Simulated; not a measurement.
# Nd2Pd2K2O6, a composed functional: a self-consistent calculation at fixed positions

Program: an electronic-structure code (development build), plane waves with its own PAW datasets. The cell is a slab in vacuum. It was generated, and needn't be a real material.

## Input

Lengths are in Å, energies in eV and positions fractional. Keys for the starting density, mixing and convergence are left out.

```yaml
crystal:
  lattice:
    - [6.746156, 0.0, 0.0]
    - [1.806275, 6.977728, 0.0]
    - [0.0, 0.0, 12.28394]
  atoms:
    - { symbol: Nd, position: [0.198855, 0.926814, 0.157806] }
    - { symbol: Nd, position: [0.633814, 0.109618, 0.086049] }
    - { symbol: Pd, position: [0.863217, 0.255074, 0.272951] }
    - { symbol: Pd, position: [0.854554, 0.80659, 0.271066] }
    - { symbol: K, position: [0.677303, 0.581193, 0.060372] }
    - { symbol: K, position: [0.192608, 0.487308, 0.158323] }
    - { symbol: O, position: [0.542521, 0.895133, 0.240059] }
    - { symbol: O, position: [0.298164, 0.138376, 0.011387] }
    - { symbol: O, position: [0.943258, 0.805513, 0.14683] }
    - { symbol: O, position: [0.903978, 0.239217, 0.109042] }
    - { symbol: O, position: [0.339825, 0.66183, 0.021063] }
    - { symbol: O, position: [0.549664, 0.304312, 0.234995] }
kpoints:
  mp_grid: { grid: [3, 3, 1], shift: [0.0, 0.5, 0.0] }
magnetization:
  spin_polarized: false
scf:
  occupations: { method: fermi_dirac }
  lower_state_search: "off"
hamiltonian:
  pseudopotentials: { kind: paw }
  xc: { exchange: { rpbe: 0.39, pbe: 0.61 }, correlation: lda }
basis:
  ecutwfc: 420
```

## Result

- Free energy: -35434.5217 eV per cell, -2952.8768 eV per atom (its zero depends on the PAW datasets)
- Energy extrapolated to zero smearing: -35434.0509 eV per cell
- Valence electrons: 118
- k-points at the start of the run: 5
- Spin: not polarised

Electrons near each atom are the smooth valence density's integral over a sphere (radii in Å: Nd 1.40, Pd 1.40, K 1.40, O 0.95). The spheres may overlap, only waves up to 11 Å⁻¹ are summed, and the values aren't ionic charges.

| Atom | Electrons |
|---|---|
| Nd 1 | 11.56 |
| Nd 2 | 11.56 |
| Pd 3 | 17.18 |
| Pd 4 | 18.06 |
| K 5 | 7.96 |
| K 6 | 7.96 |
| O 7 | 5.54 |
| O 8 | 5.45 |
| O 9 | 5.98 |
| O 10 | 5.60 |
| O 11 | 5.49 |
| O 12 | 5.53 |

Long-wave Fourier components of the smooth valence density, as its integral over the cell times exp(-iG·r), in electrons:

| h k l | d, Å | Re | Im |
|---|---|---|---|
| 0 0 1 | 12.284 | 47.3 | -84.3 |
| 0 1 0 | 6.978 | 15.8 | -1.86 |
| 1 0 0 | 6.531 | 9.82 | 20.1 |
| 0 0 2 | 6.142 | -28.2 | -38.6 |
| 0 1 1 | 6.067 | 3.59 | -14.2 |
| 0 1 -1 | 6.067 | 4.75 | 12.4 |
| 1 0 1 | 5.766 | 15.1 | -21.9 |
| 1 0 -1 | 5.766 | -29.8 | 9.16 |
| 1 1 0 | 5.506 | 8.98 | 6.23 |
| 1 1 1 | 5.024 | 12.4 | -7.67 |
| 1 1 -1 | 5.024 | -4.23 | 6.34 |
| 0 1 2 | 4.610 | -7.77 | -6.58 |
| 0 1 -2 | 4.610 | -8.78 | 3.68 |
| 1 0 2 | 4.474 | -25.6 | -19.8 |

This state isn't known to be the ground state.
